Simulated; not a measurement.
# H10Ag2B2, r2SCAN: a self-consistent calculation at fixed positions

Program: an electronic-structure code (development build), plane waves with its own PAW datasets. The cell is a known structure type with other elements put in, at an estimated volume. It was generated, and needn't be a real material.

## Input

Lengths are in Å, energies in eV and positions fractional. Keys for the starting density, mixing and convergence are left out.

```yaml
crystal:
  lattice:
    - [6.001346, 0.0, 0.0]
    - [0.0, 6.001346, 0.0]
    - [0.0, 0.0, 3.593552]
  atoms:
    - { symbol: H, position: [0.3136, 0.5914, 0.1984] }
    - { symbol: H, position: [0.9086, 0.3136, 0.1984] }
    - { symbol: H, position: [0.1864, 0.9086, 0.1984] }
    - { symbol: H, position: [0.5914, 0.1864, 0.1984] }
    - { symbol: H, position: [0.6864, 0.4086, 0.8016] }
    - { symbol: H, position: [0.0914, 0.6864, 0.8016] }
    - { symbol: H, position: [0.8136, 0.0914, 0.8016] }
    - { symbol: H, position: [0.4086, 0.8136, 0.8016] }
    - { symbol: H, position: [0.25, 0.25, 0.6934] }
    - { symbol: H, position: [0.75, 0.75, 0.3066] }
    - { symbol: Ag, position: [0.25, 0.25, 0.19236] }
    - { symbol: Ag, position: [0.75, 0.75, 0.80764] }
    - { symbol: B, position: [0.25, 0.75, 0.0] }
    - { symbol: B, position: [0.75, 0.25, 0.0] }
kpoints:
  mp_grid: { grid: [3, 3, 5], shift: [0.0, 0.0, 0.0] }
magnetization:
  spin_polarized: false
scf:
  occupations: { method: methfessel_paxton, width: 0.2094 }
  lower_state_search: "off"
hamiltonian:
  pseudopotentials: { kind: paw }
  xc: r2scan
basis:
  ecutwfc: 500
```

## Result

- Free energy: -15676.9297 eV per cell, -1119.7807 eV per atom (its zero depends on the PAW datasets)
- Energy extrapolated to zero smearing: -15676.9288 eV per cell
- Valence electrons: 54
- k-points at the start of the run: 9
- Spin: not polarised

Electrons near each atom are the smooth valence density's integral over a sphere (radii in Å: H 0.66, Ag 1.40, B 1.15). The spheres may overlap, only waves up to 11 Å⁻¹ are summed, and the values aren't ionic charges.

| Atom | Electrons |
|---|---|
| H 1 | 0.76 |
| H 2 | 0.76 |
| H 3 | 0.76 |
| H 4 | 0.76 |
| H 5 | 0.76 |
| H 6 | 0.76 |
| H 7 | 0.76 |
| H 8 | 0.76 |
| H 9 | 0.64 |
| H 10 | 0.64 |
| Ag 11 | 17.95 |
| Ag 12 | 17.95 |
| B 13 | 3.34 |
| B 14 | 3.34 |

Long-wave Fourier components of the smooth valence density, as its integral over the cell times exp(-iG·r), in electrons:

| h k l | d, Å | Re | Im |
|---|---|---|---|
| 1 1 0 | 4.244 | -24.5 | 0.00 |
| 1 -1 0 | 4.244 | 24.5 | 0.00 |
| 0 0 1 | 3.594 | 14.9 | 0.00 |
| 0 1 1 | 3.083 | -23.6 | 0.00 |
| 0 1 -1 | 3.083 | 23.6 | 0.00 |
| 1 0 1 | 3.083 | -23.6 | 0.00 |
| 1 0 -1 | 3.083 | 23.6 | 0.00 |
| 0 2 0 | 3.001 | -30.1 | 0.00 |
| 2 0 0 | 3.001 | -30.1 | 0.00 |
| 1 1 1 | 2.742 | -4.70 | 0.00 |
| 1 1 -1 | 2.742 | -4.70 | 0.00 |
| 1 -1 1 | 2.742 | 4.70 | 0.00 |
| 1 -1 -1 | 2.742 | 4.70 | 0.00 |
| 0 2 1 | 2.303 | -8.41 | 0.00 |

This state isn't known to be the ground state.
